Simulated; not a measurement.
# Cl4Ti2Er, a composed functional: a self-consistent calculation at fixed positions

Program: an electronic-structure code (development build), plane waves with its own PAW datasets. The cell is a known structure type with other elements put in, at an estimated volume. It was generated, and needn't be a real material.

## Input

Lengths are in Å, energies in eV and positions fractional. Keys for the starting density, mixing and convergence are left out.

```yaml
crystal:
  lattice:
    - [0.0, 0.0, 6.017708]
    - [3.688734, -3.688734, 3.008854]
    - [3.688734, 3.688734, -3.008854]
  atoms:
    - { symbol: Cl, position: [0.3, 0.0, 0.6] }
    - { symbol: Cl, position: [0.3, 0.4, 0.0] }
    - { symbol: Cl, position: [0.7, 0.0, 0.4] }
    - { symbol: Cl, position: [0.7, 0.6, 0.0] }
    - { symbol: Ti, position: [0.75, 0.5, 0.5] }
    - { symbol: Ti, position: [0.25, 0.5, 0.5] }
    - { symbol: Er, position: [0.0, 0.0, 0.0] }
kpoints:
  mp_grid: { grid: [4, 4, 4], shift: [0.0, 0.5, 0.5] }
magnetization:
  spin_polarized: false
scf:
  occupations: { method: cold, width: 0.07 }
  lower_state_search: "off"
hamiltonian:
  pseudopotentials: { kind: paw }
  xc: { exchange: { b88: 0.73, slater: 0.27 }, correlation: pbe }
basis:
  ecutwfc: 420
```

## Result

- Free energy: -21270.2482 eV per cell, -3038.6069 eV per atom (its zero depends on the PAW datasets)
- Energy extrapolated to zero smearing: -21270.2577 eV per cell
- Valence electrons: 74
- k-points at the start of the run: 11
- Spin: not polarised

Electrons near each atom are the smooth valence density's integral over a sphere (radii in Å: Cl 1.28, Ti 1.40, Er 1.40). The spheres may overlap, only waves up to 11 Å⁻¹ are summed, and the values aren't ionic charges.

| Atom | Electrons |
|---|---|
| Cl 1 | 6.15 |
| Cl 2 | 6.15 |
| Cl 3 | 6.15 |
| Cl 4 | 6.15 |
| Ti 5 | 10.47 |
| Ti 6 | 10.47 |
| Er 7 | 19.88 |

Long-wave Fourier components of the smooth valence density, as its integral over the cell times exp(-iG·r), in electrons:

| h k l | d, Å | Re | Im |
|---|---|---|---|
| 0 0 1 | 5.217 | 0.98 | 0.00 |
| 0 1 0 | 5.217 | 0.98 | 0.00 |
| 1 0 0 | 4.663 | 11.4 | 0.00 |
| 1 0 -1 | 4.663 | 11.4 | 0.00 |
| 1 1 0 | 4.663 | 11.4 | 0.00 |
| 1 1 -1 | 4.663 | 11.4 | 0.00 |
| 0 1 1 | 3.689 | 18.7 | 0.00 |
| 0 1 -1 | 3.689 | 18.7 | 0.00 |
| 2 1 -1 | 3.009 | 14.7 | 0.00 |
| 1 0 1 | 2.893 | 17.6 | 0.00 |
| 1 0 -2 | 2.893 | 17.6 | 0.00 |
| 1 1 1 | 2.893 | 17.6 | 0.00 |
| 1 1 -2 | 2.893 | 17.6 | 0.00 |
| 1 2 0 | 2.893 | 17.6 | 0.00 |

This state isn't known to be the ground state.
